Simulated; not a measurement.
# Cu2Sr3Hg2P4, r2SCAN: a self-consistent calculation at fixed positions

Program: an electronic-structure code (development build), plane waves with its own PAW datasets. The cell is a known structure type with other elements put in, then strained and with its atoms displaced. It was generated, and needn't be a real material.

## Input

Lengths are in Å, energies in eV and positions fractional. Keys for the starting density, mixing and convergence are left out.

```yaml
crystal:
  lattice:
    - [4.230966, -0.033925, -0.056614]
    - [-2.144863, 3.681883, 0.001281]
    - [-0.207492, -0.114376, 16.032247]
  atoms:
    - { symbol: Cu, position: [0.349901, 0.657123, 0.131803] }
    - { symbol: Cu, position: [0.665076, 0.332575, 0.86418] }
    - { symbol: Sr, position: [0.995474, 0.997226, 0.005744] }
    - { symbol: Hg, position: [0.3545, 0.652719, 0.55977] }
    - { symbol: Hg, position: [0.665087, 0.360889, 0.435816] }
    - { symbol: Sr, position: [0.000884, 0.99518, 0.274219] }
    - { symbol: Sr, position: [0.043911, 0.004892, 0.730381] }
    - { symbol: P, position: [0.279443, 0.636956, 0.857506] }
    - { symbol: P, position: [0.662669, 0.334264, 0.134653] }
    - { symbol: P, position: [0.328755, 0.682009, 0.393625] }
    - { symbol: P, position: [0.638745, 0.30482, 0.596908] }
kpoints:
  mp_grid: { grid: [5, 5, 2], shift: [0.0, 0.5, 0.5] }
magnetization:
  spin_polarized: false
scf:
  occupations: { method: fermi_dirac }
  lower_state_search: "off"
hamiltonian:
  pseudopotentials: { kind: paw }
  xc: r2scan
total_charge: -1
basis:
  ecutwfc: 500
```

## Result

- Free energy: -54616.1659 eV per cell, -4965.1060 eV per atom (its zero depends on the PAW datasets)
- Energy extrapolated to zero smearing: -54616.1043 eV per cell
- Valence electrons: 129
- k-points at the start of the run: 25
- Spin: not polarised

Electrons near each atom are the smooth valence density's integral over a sphere (radii in Å: Cu 1.40, Sr 1.40, Hg 1.40, P 1.39). The spheres may overlap, only waves up to 11 Å⁻¹ are summed, and the values aren't ionic charges.

| Atom | Electrons |
|---|---|
| Cu 1 | 18.65 |
| Cu 2 | 18.66 |
| Sr 3 | 8.07 |
| Hg 4 | 18.86 |
| Hg 5 | 18.85 |
| Sr 6 | 8.07 |
| Sr 7 | 8.07 |
| P 8 | 4.62 |
| P 9 | 4.59 |
| P 10 | 4.74 |
| P 11 | 4.79 |

Long-wave Fourier components of the smooth valence density, as its integral over the cell times exp(-iG·r), in electrons:

| h k l | d, Å | Re | Im |
|---|---|---|---|
| 0 0 1 | 16.027 | -5.75 | -0.57 |
| 0 0 2 | 8.013 | 15.4 | 0.58 |
| 0 0 3 | 5.342 | -32.1 | -2.95 |
| 0 0 4 | 4.007 | -25.1 | -4.24 |
| 1 -1 0 | 3.689 | -11.5 | -0.75 |
| 0 1 0 | 3.664 | -22.1 | -0.05 |
| 1 0 0 | 3.638 | -21.3 | -0.28 |
| 1 -1 -1 | 3.608 | -7.29 | 2.87 |
| 0 1 -1 | 3.584 | -2.71 | -1.66 |
| 1 -1 1 | 3.583 | 15.3 | -1.05 |
| 1 0 -1 | 3.571 | 16.4 | -0.60 |
| 0 1 1 | 3.561 | 20.0 | -0.18 |
| 1 0 1 | 3.525 | 0.16 | 0.41 |
| 1 -1 -2 | 3.371 | -47.6 | 5.58 |

This state isn't known to be the ground state.
